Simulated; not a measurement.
# Li2K2Se2, PBE: a self-consistent calculation at fixed positions

Program: an electronic-structure code (development build), plane waves with its own PAW datasets. The cell matches entry 7222979 of the Crystallography Open Database, at 1.020 times its volume per atom.

## Input

Lengths are in Å, energies in eV and positions fractional. Keys for the starting density, mixing and convergence are left out.

```yaml
crystal:
  lattice:
    - [4.546585, 0.0, 0.0]
    - [0.0, 4.546585, 0.0]
    - [0.0, 0.0, 7.288427]
  atoms:
    - { symbol: Li, position: [0.75, 0.25, 0.0] }
    - { symbol: Li, position: [0.25, 0.75, 0.0] }
    - { symbol: K, position: [0.25, 0.25, 0.6453] }
    - { symbol: K, position: [0.75, 0.75, 0.3547] }
    - { symbol: Se, position: [0.25, 0.25, 0.1996] }
    - { symbol: Se, position: [0.75, 0.75, 0.8004] }
kpoints:
  mp_grid: { grid: [4, 4, 3], shift: [0.0, 0.0, 0.5] }
magnetization:
  spin_polarized: false
scf:
  occupations: { method: fermi_dirac }
  lower_state_search: "off"
hamiltonian:
  pseudopotentials: { kind: paw }
  xc: pbe
basis:
  ecutwfc: 420
```

## Result

- Free energy: -14430.3960 eV per cell, -2405.0660 eV per atom (its zero depends on the PAW datasets)
- Energy extrapolated to zero smearing: -14430.3960 eV per cell
- Valence electrons: 56
- k-points at the start of the run: 12
- Spin: not polarised

Electrons near each atom are the smooth valence density's integral over a sphere (radii in Å: Li 1.40, K 1.40, Se 1.40). The spheres may overlap, only waves up to 11 Å⁻¹ are summed, and the values aren't ionic charges.

| Atom | Electrons |
|---|---|
| Li 1 | 2.66 |
| Li 2 | 2.66 |
| K 3 | 7.84 |
| K 4 | 7.84 |
| Se 5 | 15.04 |
| Se 6 | 15.04 |

Long-wave Fourier components of the smooth valence density, as the integral over the cell of the density times exp(-iG·r), in electrons:

| h k l | d, Å | Re | Im |
|---|---|---|---|
| 0 0 1 | 7.288 | 5.06 | 0.00 |
| 0 1 1 | 3.858 | -14.4 | 0.00 |
| 0 1 -1 | 3.858 | 14.4 | 0.00 |
| 1 0 1 | 3.858 | -14.4 | 0.00 |
| 1 0 -1 | 3.858 | 14.4 | 0.00 |
| 0 0 2 | 3.644 | -18.8 | 0.00 |
| 1 1 0 | 3.215 | -29.8 | 0.00 |
| 1 -1 0 | 3.215 | 29.8 | 0.00 |
| 1 1 1 | 2.942 | 3.06 | 0.00 |
| 1 1 -1 | 2.942 | 3.06 | 0.00 |
| 1 -1 1 | 2.942 | -3.06 | 0.00 |
| 1 -1 -1 | 2.942 | -3.06 | 0.00 |
| 0 1 2 | 2.844 | -21.7 | 0.00 |
| 0 1 -2 | 2.844 | 21.7 | 0.00 |

This state isn't known to be the ground state.
